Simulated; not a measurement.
# MoTe, PBE: a self-consistent calculation at fixed positions

Program: an electronic-structure code (development build), plane waves with its own PAW datasets. The system is an isolated atom, molecule or cluster in a periodic box.

## Input

Lengths are in Å, energies in eV and positions fractional. Keys for the starting density, mixing and convergence are left out.

```yaml
crystal:
  lattice:
    - [7.962521, 0.0, 0.0]
    - [0.0, 10.075623, 0.0]
    - [0.0, 0.0, 8.694934]
  atoms:
    - { symbol: Mo, position: [0.702355, 0.502115, 0.422385] }
    - { symbol: Te, position: [0.82836, 0.745598, 0.357228] }
kpoints:
  mp_grid: { grid: [1, 1, 1], shift: [0.0, 0.0, 0.0] }
magnetization:
  spin_polarized: false
scf:
  occupations: { method: fermi_dirac }
  lower_state_search: "off"
hamiltonian:
  pseudopotentials: { kind: paw }
  xc: pbe
basis:
  ecutwfc: 420
```

## Result

- Free energy: -11928.0790 eV per cell, -5964.0395 eV per atom (its zero depends on the PAW datasets)
- Energy extrapolated to zero smearing: -11927.8211 eV per cell
- Valence electrons: 30
- k-points at the start of the run: 1
- Spin: not polarised

Electrons near each atom are the smooth valence density's integral over a sphere (radii in Å: Mo 1.40, Te 1.40). The spheres may overlap, only waves up to 11 Å⁻¹ are summed, and the values aren't ionic charges.

| Atom | Electrons |
|---|---|
| Mo 1 | 12.15 |
| Te 2 | 13.97 |

Long-wave Fourier components of the smooth valence density, as its integral over the cell times exp(-iG·r), in electrons:

| h k l | d, Å | Re | Im |
|---|---|---|---|
| 0 1 0 | 10.076 | -13.5 | 15.6 |
| 0 0 1 | 8.695 | -20.5 | -17.6 |
| 1 0 0 | 7.963 | 3.33 | 24.9 |
| 0 1 1 | 6.583 | 21.9 | -3.10 |
| 0 1 -1 | 6.583 | -0.27 | -15.1 |
| 1 1 0 | 6.247 | -9.37 | -5.33 |
| 1 -1 0 | 6.247 | 15.7 | -18.1 |
| 1 0 1 | 5.872 | 13.5 | -20.7 |
| 1 0 -1 | 5.872 | -15.7 | -13.8 |
| 1 1 1 | 5.074 | 4.20 | 13.4 |
| 1 1 -1 | 5.074 | 5.25 | -1.88 |
| 1 -1 1 | 5.074 | -19.9 | 2.78 |
| 1 -1 -1 | 5.074 | -0.10 | 23.5 |
| 0 2 0 | 5.038 | -1.83 | -1.39 |

This state isn't known to be the ground state.
